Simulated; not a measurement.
# W2C2, PBE with spin-orbit coupling: a self-consistent calculation at fixed positions

Program: an electronic-structure code (development build), plane waves with its own PAW datasets. The cell matches entry 9007456 of the Crystallography Open Database, at 1.013 times its volume per atom.

## Input

Lengths are in Å, energies in eV and positions fractional. Keys for the starting density, mixing and convergence are left out.

```yaml
crystal:
  lattice:
    - [2.91897048, 0.0, 0.0]
    - [-1.45948524, 2.52789974, 0.0]
    - [0.0, 0.0, 5.69754113]
  atoms:
    - { symbol: W, position: [0.0, 0.0, 0.0], spin: 1, spin_axis: [0.0, 0.0, 1.0] }
    - { symbol: W, position: [0.0, 0.0, 0.5], spin: 1, spin_axis: [0.0, 0.0, 1.0] }
    - { symbol: C, position: [0.66667, 0.33333, 0.25] }
    - { symbol: C, position: [0.66667, 0.33333, 0.75] }
kpoints:
  mp_grid: { grid: [7, 7, 3], shift: [0.0, 0.0, 0.5] }
magnetization:
  noncollinear: true
  spin_orbit: true
scf:
  occupations: { method: cold, width: 0.0399 }
hamiltonian:
  pseudopotentials: { kind: paw_fr }
  xc: pbe
basis:
  ecutwfc: 420
```

## Result

- Free energy: -21321.3666 eV per cell, -5330.3417 eV per atom (its zero depends on the PAW datasets)
- Energy extrapolated to zero smearing: -21321.3666 eV per cell
- Valence electrons: 36
- k-points at the start of the run: 24
- Spin: spinor wavefunctions, with every site's spin moment under 0.01 μB

Electrons near each atom are the smooth valence density's integral over a sphere (radii in Å: W 1.40, C 1.06). The spheres may overlap, only waves up to 11 Å⁻¹ are summed, and the values aren't ionic charges.

| Atom | Electrons |
|---|---|
| W 1 | 12.93 |
| W 2 | 12.93 |
| C 3 | 4.07 |
| C 4 | 4.07 |

Long-wave Fourier components of the smooth valence density, as its integral over the cell times exp(-iG·r), in electrons:

| h k l | d, Å | Re | Im |
|---|---|---|---|
| 0 0 2 | 2.849 | 9.26 | 0.00 |
| 0 1 0 | 2.528 | 9.75 | -3.25 |
| 1 0 0 | 2.528 | 9.75 | 3.25 |
| 1 -1 0 | 2.528 | 9.75 | -3.25 |
| 0 1 2 | 1.891 | 7.90 | 1.86 |
| 0 1 -2 | 1.891 | 7.90 | 1.86 |
| 1 0 2 | 1.891 | 7.90 | -1.86 |
| 1 0 -2 | 1.891 | 7.90 | -1.86 |
| 1 -1 2 | 1.891 | 7.90 | 1.86 |
| 1 -1 -2 | 1.891 | 7.90 | 1.86 |
| 1 1 0 | 1.460 | 4.18 | 0.00 |
| 1 -2 0 | 1.460 | 4.18 | 0.00 |
| 2 -1 0 | 1.460 | 4.18 | 0.00 |
| 0 0 4 | 1.424 | 3.76 | 0.00 |

This state isn't known to be the ground state.
